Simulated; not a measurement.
# Sn4Hf4, PBE with spin-orbit coupling: a self-consistent calculation at fixed positions

Program: an electronic-structure code (development build), plane waves with its own PAW datasets. The cell is a crystal's, with a point defect. It was generated, and needn't be a real material.

## Input

Lengths are in Å, energies in eV and positions fractional. Keys for the starting density, mixing and convergence are left out.

```yaml
crystal:
  lattice:
    - [5.946408, 0.0323, 0.027929]
    - [0.0323, 5.723261, -0.001818]
    - [0.027929, -0.001818, 5.459104]
  atoms:
    - { symbol: Sn, position: [0.828696, 0.839172, 0.835866] }
    - { symbol: Sn, position: [0.657694, 0.14147, 0.328942] }
    - { symbol: Sn, position: [0.342458, 0.653501, 0.152533] }
    - { symbol: Hf, position: [0.140451, 0.335499, 0.682497] }
    - { symbol: Hf, position: [0.139435, 0.169353, 0.151436] }
    - { symbol: Hf, position: [0.332266, 0.835363, 0.657626] }
    - { symbol: Sn, position: [0.655109, 0.326569, 0.849969] }
    - { symbol: Hf, position: [0.827494, 0.661637, 0.348873] }
kpoints:
  mp_grid: { grid: [3, 3, 4], shift: [0.5, 0.5, 0.0] }
magnetization:
  noncollinear: true
  spin_orbit: true
scf:
  occupations: { method: fermi_dirac, width: 0.039 }
hamiltonian:
  pseudopotentials: { kind: paw_fr }
  xc: pbe
basis:
  ecutwfc: 420
```

## Result

- Free energy: -87065.0209 eV per cell, -10883.1276 eV per atom (its zero depends on the PAW datasets)
- Energy extrapolated to zero smearing: -87065.0025 eV per cell
- Valence electrons: 160
- k-points at the start of the run: 19
- Spin: spinor wavefunctions, with every site's spin moment under 0.01 μB

Electrons near each atom are the smooth valence density's integral over a sphere (radii in Å: Sn 1.40, Hf 1.40). The spheres may overlap, only waves up to 11 Å⁻¹ are summed, and the values aren't ionic charges.

| Atom | Electrons |
|---|---|
| Sn 1 | 12.40 |
| Sn 2 | 12.38 |
| Sn 3 | 12.40 |
| Hf 4 | 24.01 |
| Hf 5 | 23.96 |
| Hf 6 | 23.90 |
| Sn 7 | 12.33 |
| Hf 8 | 23.90 |

Long-wave Fourier components of the smooth valence density, as its integral over the cell times exp(-iG·r), in electrons:

| h k l | d, Å | Re | Im |
|---|---|---|---|
| 1 0 0 | 5.946 | 14.8 | -15.0 |
| 0 1 0 | 5.723 | 0.59 | -0.42 |
| 0 0 1 | 5.459 | -7.86 | 2.35 |
| 1 1 0 | 4.146 | -19.7 | -21.6 |
| 1 -1 0 | 4.101 | 8.40 | 7.29 |
| 1 0 1 | 4.041 | 18.0 | -8.83 |
| 1 0 -1 | 4.002 | -16.4 | 3.21 |
| 0 1 -1 | 3.951 | 3.52 | -14.9 |
| 0 1 1 | 3.949 | 4.92 | -15.2 |
| 1 1 1 | 3.312 | 17.1 | 6.41 |
| 1 1 -1 | 3.292 | 14.9 | -3.76 |
| 1 -1 1 | 3.290 | 4.66 | -13.0 |
| 1 -1 -1 | 3.267 | 29.0 | 21.6 |
| 2 0 0 | 2.973 | -38.8 | -5.69 |

This state isn't known to be the ground state.
